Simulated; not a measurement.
# O8Na6Sb2, a composed functional: a self-consistent calculation at fixed positions

Program: an electronic-structure code (development build), plane waves with its own PAW datasets. The cell matches entry 1525240 of the Crystallography Open Database, at 0.986 times its volume per atom.

## Input

Lengths are in Å, energies in eV and positions fractional. Keys for the starting density, mixing and convergence are left out.

```yaml
crystal:
  lattice:
    - [5.767213, 0.0, 0.0]
    - [0.0, 6.563376, 0.0]
    - [-1.791021, 0.0, 5.085875]
  atoms:
    - { symbol: O, position: [0.232, 0.342, 0.471] }
    - { symbol: O, position: [0.768, 0.342, 0.029] }
    - { symbol: O, position: [0.768, 0.658, 0.529] }
    - { symbol: O, position: [0.232, 0.658, 0.971] }
    - { symbol: Na, position: [0.5, 0.394, 0.25] }
    - { symbol: Na, position: [0.5, 0.606, 0.75] }
    - { symbol: Sb, position: [0.0, 0.136, 0.25] }
    - { symbol: Sb, position: [0.0, 0.864, 0.75] }
    - { symbol: O, position: [0.203, 0.103, 0.0] }
    - { symbol: O, position: [0.797, 0.103, 0.5] }
    - { symbol: O, position: [0.797, 0.897, 0.0] }
    - { symbol: O, position: [0.203, 0.897, 0.5] }
    - { symbol: Na, position: [0.5, 0.874, 0.25] }
    - { symbol: Na, position: [0.5, 0.126, 0.75] }
    - { symbol: Na, position: [0.0, 0.619, 0.25] }
    - { symbol: Na, position: [0.0, 0.381, 0.75] }
kpoints:
  mp_grid: { grid: [4, 3, 4], shift: [0.0, 0.0, 0.5] }
magnetization:
  spin_polarized: false
scf:
  occupations: { method: fermi_dirac, width: 0.1158 }
  lower_state_search: "off"
hamiltonian:
  pseudopotentials: { kind: paw }
  xc: { exchange: rpw86, correlation: pbe }
basis:
  ecutwfc: 420
```

## Result

- Free energy: -26633.4122 eV per cell, -1664.5883 eV per atom (its zero depends on the PAW datasets)
- Energy extrapolated to zero smearing: -26633.4122 eV per cell
- Valence electrons: 132
- k-points at the start of the run: 16
- Spin: not polarised

Electrons near each atom are the smooth valence density's integral over a sphere (radii in Å: O 0.95, Na 1.40, Sb 1.40). The spheres may overlap, only waves up to 11 Å⁻¹ are summed, and the values aren't ionic charges.

| Atom | Electrons |
|---|---|
| O 1 | 5.70 |
| O 2 | 5.70 |
| O 3 | 5.70 |
| O 4 | 5.70 |
| Na 5 | 8.45 |
| Na 6 | 8.45 |
| Sb 7 | 13.57 |
| Sb 8 | 13.57 |
| O 9 | 5.70 |
| O 10 | 5.70 |
| O 11 | 5.70 |
| O 12 | 5.70 |
| Na 13 | 8.56 |
| Na 14 | 8.56 |
| Na 15 | 8.62 |
| Na 16 | 8.62 |

Long-wave Fourier components of the smooth valence density, as its integral over the cell times exp(-iG·r), in electrons:

| h k l | d, Å | Re | Im |
|---|---|---|---|
| 0 1 0 | 6.563 | 9.06 | 0.00 |
| 1 0 0 | 5.440 | 17.5 | 0.00 |
| 1 1 0 | 4.188 | 7.90 | 0.00 |
| 1 -1 0 | 4.188 | 7.90 | 0.00 |
| 0 1 1 | 4.020 | -7.57 | 0.00 |
| 0 1 -1 | 4.020 | 7.57 | 0.00 |
| 1 1 -1 | 3.736 | 12.3 | 0.00 |
| 1 -1 -1 | 3.736 | -12.3 | 0.00 |
| 0 2 0 | 3.282 | -1.09 | 0.00 |
| 1 1 1 | 2.891 | -0.79 | 0.00 |
| 1 -1 1 | 2.891 | 0.79 | 0.00 |
| 1 2 0 | 2.810 | -3.54 | 0.00 |
| 1 -2 0 | 2.810 | -3.54 | 0.00 |
| 0 2 1 | 2.757 | -0.66 | 0.00 |

This state isn't known to be the ground state.
